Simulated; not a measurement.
# SPrO4Bi2, r2SCAN +U: a self-consistent calculation at fixed positions

Program: an electronic-structure code (development build), plane waves with its own PAW datasets. The cell is a known structure type with other elements put in, at an estimated volume. It was generated, and needn't be a real material.

## Input

Lengths are in Å, energies in eV and positions fractional. Keys for the starting density, mixing and convergence are left out.

```yaml
crystal:
  lattice:
    - [3.751244, 0.0, 0.0]
    - [0.0, 3.751244, 0.0]
    - [0.0, 0.0, 9.229344]
  atoms:
    - { symbol: S, position: [0.0, 0.0, 0.5] }
    - { symbol: Pr, position: [0.0, 0.0, 0.0], spin: 2.0 }
    - { symbol: O, position: [0.5, 0.0, 0.862] }
    - { symbol: O, position: [0.0, 0.5, 0.862] }
    - { symbol: O, position: [0.5, 0.0, 0.138] }
    - { symbol: O, position: [0.0, 0.5, 0.138] }
    - { symbol: Bi, position: [0.5, 0.5, 0.7423] }
    - { symbol: Bi, position: [0.5, 0.5, 0.2577] }
kpoints:
  mp_grid: { grid: [5, 5, 2], shift: [0.5, 0.5, 0.5] }
magnetization:
  spin_polarized: true
scf:
  occupations: { method: fermi_dirac }
hamiltonian:
  pseudopotentials: { kind: paw }
  xc: r2scan
  hubbard:
    projectors: all-electron-ortho-atomic
    sites:
      - { species: Pr, l: f, u_eff: 5.6 }
      - { species: O, l: p, u_eff: 3.37 }
    double_counting: amf
basis:
  ecutwfc: 500
```

## Result

- Free energy: -34957.3839 eV per cell, -4369.6730 eV per atom (its zero depends on the PAW datasets)
- Energy extrapolated to zero smearing: -34957.3548 eV per cell
- Valence electrons: 73
- k-points at the start of the run: 25 (the crystal's symmetry wasn't imposed)
- Spin: collinear
- Total spin moment of the cell: about 1.0 μB

Electrons near each atom are the smooth valence density's integral over a sphere (radii in Å: S 1.32, Pr 1.40, O 0.95, Bi 1.40). The spheres may overlap, only waves up to 11 Å⁻¹ are summed, and the values aren't ionic charges. The spin moments are the program's own, from other spheres that don't overlap.

| Atom | Electrons | Spin moment, μB |
|---|---|---|
| S 1 | 5.01 | 0.80 |
| Pr 2 | 10.91 | 0.01 |
| O 3 | 5.84 | 0.02 |
| O 4 | 5.84 | 0.02 |
| O 5 | 5.84 | 0.02 |
| O 6 | 5.84 | 0.02 |
| Bi 7 | 12.83 | 0.01 |
| Bi 8 | 12.83 | 0.01 |

Long-wave Fourier components of the smooth valence density, as its integral over the cell times exp(-iG·r), in electrons:

| h k l | d, Å | Re | Im |
|---|---|---|---|
| 0 0 1 | 9.229 | 20.0 | 0.00 |
| 0 0 2 | 4.615 | -12.1 | 0.00 |
| 0 1 0 | 3.751 | -7.96 | 0.00 |
| 1 0 0 | 3.751 | -7.96 | 0.00 |
| 0 1 1 | 3.475 | 4.65 | 0.00 |
| 0 1 -1 | 3.475 | 4.65 | 0.00 |
| 1 0 1 | 3.475 | 4.65 | 0.00 |
| 1 0 -1 | 3.475 | 4.65 | 0.00 |
| 0 0 3 | 3.076 | -10.1 | 0.00 |
| 0 1 2 | 2.911 | 23.1 | 0.00 |
| 0 1 -2 | 2.911 | 23.1 | 0.00 |
| 1 0 2 | 2.911 | 23.1 | 0.00 |
| 1 0 -2 | 2.911 | 23.1 | 0.00 |
| 1 1 0 | 2.652 | 3.69 | 0.00 |

This state isn't known to be the ground state. An open f shell has many self-consistent states, and a run often ends in a higher one.
